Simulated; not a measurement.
# Ir4Sn4Ge, PBE: a self-consistent calculation at fixed positions

Program: an electronic-structure code (development build), plane waves with its own PAW datasets. The cell is a crystal's, with a point defect. It was generated, and needn't be a real material.

## Input

Lengths are in Å, energies in eV and positions fractional. Keys for the starting density, mixing and convergence are left out.

```yaml
crystal:
  lattice:
    - [7.072179, 0.041968, 0.036194]
    - [0.037491, 6.257931, -0.056865]
    - [0.020111, -0.03537, 3.886191]
  atoms:
    - { symbol: Ir, position: [0.202091, 0.991199, 0.252945] }
    - { symbol: Ir, position: [0.804794, 0.001686, 0.751949] }
    - { symbol: Ir, position: [0.691335, 0.493129, 0.758105] }
    - { symbol: Ir, position: [0.295345, 0.520259, 0.251489] }
    - { symbol: Sn, position: [0.574606, 0.164392, 0.238242] }
    - { symbol: Sn, position: [0.412303, 0.828134, 0.788641] }
    - { symbol: Sn, position: [0.07728, 0.317384, 0.764817] }
    - { symbol: Sn, position: [0.89441, 0.690222, 0.250918] }
    - { symbol: Ge, position: [0.371202, 0.166921, 0.825918] }
kpoints:
  mp_grid: { grid: [3, 3, 5], shift: [0.0, 0.0, 0.5] }
magnetization:
  spin_polarized: false
scf:
  occupations: { method: cold, width: 0.0702 }
  lower_state_search: "off"
hamiltonian:
  pseudopotentials: { kind: paw }
  xc: pbe
basis:
  ecutwfc: 420
```

## Result

- Free energy: -76125.3022 eV per cell, -8458.3669 eV per atom (its zero depends on the PAW datasets)
- Energy extrapolated to zero smearing: -76125.3026 eV per cell
- Valence electrons: 138
- k-points at the start of the run: 23
- Spin: not polarised

Electrons near each atom are the smooth valence density's integral over a sphere (radii in Å: Ir 1.40, Sn 1.40, Ge 1.40). The spheres may overlap, only waves up to 11 Å⁻¹ are summed, and the values aren't ionic charges.

| Atom | Electrons |
|---|---|
| Ir 1 | 16.13 |
| Ir 2 | 15.87 |
| Ir 3 | 15.79 |
| Ir 4 | 15.84 |
| Sn 5 | 12.71 |
| Sn 6 | 12.74 |
| Sn 7 | 12.47 |
| Sn 8 | 12.26 |
| Ge 9 | 14.33 |

Long-wave Fourier components of the smooth valence density, as its integral over the cell times exp(-iG·r), in electrons:

| h k l | d, Å | Re | Im |
|---|---|---|---|
| 1 0 0 | 7.072 | -9.85 | -8.95 |
| 0 1 0 | 6.257 | 8.84 | -8.46 |
| 1 1 0 | 4.714 | -9.11 | 1.62 |
| 1 -1 0 | 4.658 | 2.68 | -10.9 |
| 0 0 1 | 3.886 | 9.46 | 9.43 |
| 2 0 0 | 3.536 | -20.1 | 11.9 |
| 1 0 1 | 3.421 | -22.5 | -9.16 |
| 1 0 -1 | 3.390 | 12.0 | 1.56 |
| 0 1 -1 | 3.328 | -8.67 | -7.28 |
| 0 1 1 | 3.274 | 14.3 | 0.06 |
| 0 2 0 | 3.128 | 15.8 | -9.31 |
| 2 1 0 | 3.094 | -16.9 | 2.91 |
| 2 -1 0 | 3.062 | 19.2 | 11.0 |
| 1 -1 1 | 3.014 | -16.6 | -0.02 |

This state isn't known to be the ground state.
